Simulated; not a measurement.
# NaOBN, PBE: a self-consistent calculation at fixed positions

Program: an electronic-structure code (development build), plane waves with its own PAW datasets. The cell is a known structure type with other elements put in, then strained and with its atoms displaced. It was generated, and needn't be a real material.

## Input

Lengths are in Å, energies in eV and positions fractional. Keys for the starting density, mixing and convergence are left out.

```yaml
crystal:
  lattice:
    - [1.175399, -3.417548, -0.045755]
    - [0.02841, 1.88443, -3.048416]
    - [4.229732, 3.404676, -0.013229]
  atoms:
    - { symbol: Na, position: [0.512415, 0.499776, 0.505223] }
    - { symbol: O, position: [0.919097, 0.068103, 0.765603] }
    - { symbol: B, position: [0.983904, 0.982867, 0.993846] }
    - { symbol: "N", position: [0.057975, 0.905132, 0.241809] }
kpoints:
  mp_grid: { grid: [6, 6, 4], shift: [0.5, 0.0, 0.0] }
magnetization:
  spin_polarized: false
scf:
  occupations: { method: fermi_dirac }
  lower_state_search: "off"
hamiltonian:
  pseudopotentials: { kind: paw }
  xc: pbe
basis:
  ecutwfc: 420
```

## Result

- Free energy: -2593.2190 eV per cell, -648.3048 eV per atom (its zero depends on the PAW datasets)
- Energy extrapolated to zero smearing: -2593.1608 eV per cell
- Valence electrons: 23
- k-points at the start of the run: 72
- Spin: not polarised

Electrons near each atom are the smooth valence density's integral over a sphere (radii in Å: Na 1.40, O 0.95, B 1.15, N 1.02). The spheres may overlap, only waves up to 11 Å⁻¹ are summed, and the values aren't ionic charges.

| Atom | Electrons |
|---|---|
| Na 1 | 8.33 |
| O 2 | 6.01 |
| B 3 | 5.91 |
| N 4 | 5.01 |

Long-wave Fourier components of the smooth valence density, as its integral over the cell times exp(-iG·r), in electrons:

| h k l | d, Å | Re | Im |
|---|---|---|---|
| 0 0 1 | 4.992 | -5.02 | 1.28 |
| 1 0 0 | 3.090 | 1.95 | 1.63 |
| 0 1 0 | 3.066 | 1.69 | 0.22 |
| 1 -1 -1 | 3.044 | 1.51 | -0.20 |
| 1 0 -1 | 2.922 | 11.7 | -0.78 |
| 0 1 1 | 2.900 | 12.0 | 1.10 |
| 1 -1 0 | 2.850 | 12.2 | 0.27 |
| 0 0 2 | 2.496 | 0.35 | 0.13 |
| 1 0 1 | 2.407 | 4.49 | 0.35 |
| 1 -1 -2 | 2.404 | 3.95 | -1.21 |
| 0 1 -1 | 2.397 | 4.24 | -1.01 |
| 1 0 -2 | 2.183 | -9.68 | -1.09 |
| 0 1 2 | 2.173 | -9.52 | 0.98 |
| 1 -1 1 | 2.139 | -9.18 | 1.49 |

This state isn't known to be the ground state.
